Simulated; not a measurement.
# Pb2Ti2O6, r2SCAN +U: a self-consistent calculation at fixed positions

Program: an electronic-structure code (development build), plane waves with its own PAW datasets. The cell matches entry 9011191 of the Crystallography Open Database, at 0.981 times its volume per atom.

## Input

Lengths are in Å, energies in eV and positions fractional. Keys for the starting density, mixing and convergence are left out.

```yaml
crystal:
  lattice:
    - [3.87434317, 0.0, 4.14064837]
    - [0.0, 3.87434317, 0.0]
    - [3.87434317, 0.0, -4.14064837]
  atoms:
    - { symbol: Pb, position: [0.0, 0.0, 0.0] }
    - { symbol: Pb, position: [0.5, 0.0, 0.5] }
    - { symbol: Ti, position: [0.0205, 0.5, 0.4795] }
    - { symbol: Ti, position: [0.5205, 0.5, 0.9795] }
    - { symbol: O, position: [0.3074, 0.5, 0.1926] }
    - { symbol: O, position: [0.8074, 0.5, 0.6926] }
    - { symbol: O, position: [0.0604, 0.0, 0.4396] }
    - { symbol: O, position: [0.5604, 0.0, 0.9396] }
    - { symbol: O, position: [0.3104, 0.5, 0.6896] }
    - { symbol: O, position: [0.8104, 0.5, 0.1896] }
kpoints:
  mp_grid: { grid: [3, 5, 3], shift: [0.0, 0.0, 0.0] }
magnetization:
  spin_polarized: true
scf:
  occupations: { method: fermi_dirac }
hamiltonian:
  pseudopotentials: { kind: paw }
  xc: r2scan
  hubbard:
    projectors: all-electron-ortho-atomic
    sites: [{ species: Ti, l: d, u_eff: 1.02 }]
basis:
  ecutwfc: 500
```

## Result

- Free energy: -32270.0040 eV per cell, -3227.0004 eV per atom (its zero depends on the PAW datasets)
- Energy extrapolated to zero smearing: -32270.0040 eV per cell
- Valence electrons: 88
- k-points at the start of the run: 12
- Spin: collinear, with every site's spin moment under 0.01 μB

Electrons near each atom are the smooth valence density's integral over a sphere (radii in Å: Pb 1.40, Ti 1.40, O 0.95). The spheres may overlap, only waves up to 11 Å⁻¹ are summed, and the values aren't ionic charges.

| Atom | Electrons |
|---|---|
| Pb 1 | 11.85 |
| Pb 2 | 11.85 |
| Ti 3 | 12.05 |
| Ti 4 | 12.05 |
| O 5 | 5.75 |
| O 6 | 5.75 |
| O 7 | 5.77 |
| O 8 | 5.77 |
| O 9 | 5.77 |
| O 10 | 5.77 |

Long-wave Fourier components of the smooth valence density, as its integral over the cell times exp(-iG·r), in electrons:

| h k l | d, Å | Re | Im |
|---|---|---|---|
| 1 0 -1 | 4.141 | -4.99 | 11.8 |
| 0 1 0 | 3.874 | -8.61 | 0.00 |
| 1 0 1 | 3.874 | -8.61 | 0.00 |
| 0 0 2 | 2.829 | 20.7 | -2.24 |
| 1 1 -1 | 2.829 | 20.7 | 2.24 |
| 1 -1 -1 | 2.829 | 20.7 | 2.24 |
| 2 0 0 | 2.829 | 20.7 | 2.24 |
| 1 1 1 | 2.740 | 18.2 | 0.00 |
| 1 -1 1 | 2.740 | 18.2 | 0.00 |
| 0 1 2 | 2.285 | 15.8 | 12.0 |
| 0 1 -2 | 2.285 | 15.8 | -12.0 |
| 2 1 0 | 2.285 | 15.8 | -12.0 |
| 2 -1 0 | 2.285 | 15.8 | -12.0 |
| 2 0 -2 | 2.070 | 19.2 | -24.2 |

This state isn't known to be the ground state.
